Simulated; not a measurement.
# W5B2H2, r2SCAN: a self-consistent calculation at fixed positions

Program: an electronic-structure code (development build), plane waves with its own PAW datasets. The cell is a crystal's, with a point defect. It was generated, and needn't be a real material.

## Input

Lengths are in Å, energies in eV and positions fractional. Keys for the starting density, mixing and convergence are left out.

```yaml
crystal:
  lattice:
    - [2.643308, 4.566242, -0.025694]
    - [-2.650406, 4.570341, -0.012465]
    - [-0.015242, -0.025383, 6.125307]
  symmetry: { detect: false, time_reversal: true }
  atoms:
    - { symbol: W, position: [0.05436, 0.633721, 0.497062], spin: 1.0 }
    - { symbol: W, position: [0.367195, 0.689516, 0.002204], spin: 1.0 }
    - { symbol: W, position: [0.307785, 0.060695, 0.506052], spin: 1.0 }
    - { symbol: W, position: [0.948319, 0.364598, 0.003547], spin: 1.0 }
    - { symbol: W, position: [0.635156, 0.304012, 0.499148], spin: 1.0 }
    - { symbol: B, position: [0.66139, 0.669591, 0.07937] }
    - { symbol: B, position: [0.335914, 0.331776, 0.581754] }
    - { symbol: H, position: [0.661804, 0.665329, 0.240582] }
    - { symbol: H, position: [0.333964, 0.339365, 0.735691] }
kpoints:
  mp_grid: { grid: [4, 4, 3], shift: [0.5, 0.5, 0.0] }
magnetization:
  spin_polarized: true
scf:
  occupations: { method: fermi_dirac }
  lower_state_search: standard
hamiltonian:
  pseudopotentials: { kind: paw }
  xc: r2scan
basis:
  ecutwfc: 500
```

## Result

- Free energy: -52295.1275 eV per cell, -5810.5697 eV per atom (its zero depends on the PAW datasets)
- Energy extrapolated to zero smearing: -52295.0114 eV per cell
- Valence electrons: 78
- k-points at the start of the run: 24
- Spin: collinear, with every site's spin moment under 0.01 μB

Electrons near each atom are the smooth valence density's integral over a sphere (radii in Å: W 1.40, B 1.15, H 0.66). The spheres may overlap, only waves up to 11 Å⁻¹ are summed, and the values aren't ionic charges.

| Atom | Electrons |
|---|---|
| W 1 | 12.82 |
| W 2 | 12.81 |
| W 3 | 12.94 |
| W 4 | 12.66 |
| W 5 | 12.89 |
| B 6 | 5.79 |
| B 7 | 7.35 |
| H 8 | 0.93 |
| H 9 | 0.97 |

Long-wave Fourier components of the smooth valence density, as its integral over the cell times exp(-iG·r), in electrons:

| h k l | d, Å | Re | Im |
|---|---|---|---|
| 0 0 1 | 6.125 | -11.8 | -0.22 |
| 0 1 0 | 4.583 | -14.5 | -4.14 |
| 1 0 0 | 4.577 | -1.23 | -9.76 |
| 1 1 0 | 4.568 | 1.35 | -7.23 |
| 1 0 -1 | 3.682 | 0.02 | 4.60 |
| 1 1 -1 | 3.677 | 8.80 | -19.3 |
| 0 1 1 | 3.670 | -5.45 | 10.6 |
| 0 1 -1 | 3.670 | -11.5 | 9.37 |
| 1 0 1 | 3.652 | 5.98 | 3.79 |
| 1 1 1 | 3.647 | 3.40 | -19.8 |
| 0 0 2 | 3.062 | 38.2 | -3.95 |
| 1 -1 0 | 2.647 | -12.6 | -5.76 |
| 1 2 0 | 2.642 | -6.97 | -2.36 |
| 2 1 0 | 2.638 | -10.6 | 5.40 |

This state isn't known to be the ground state.
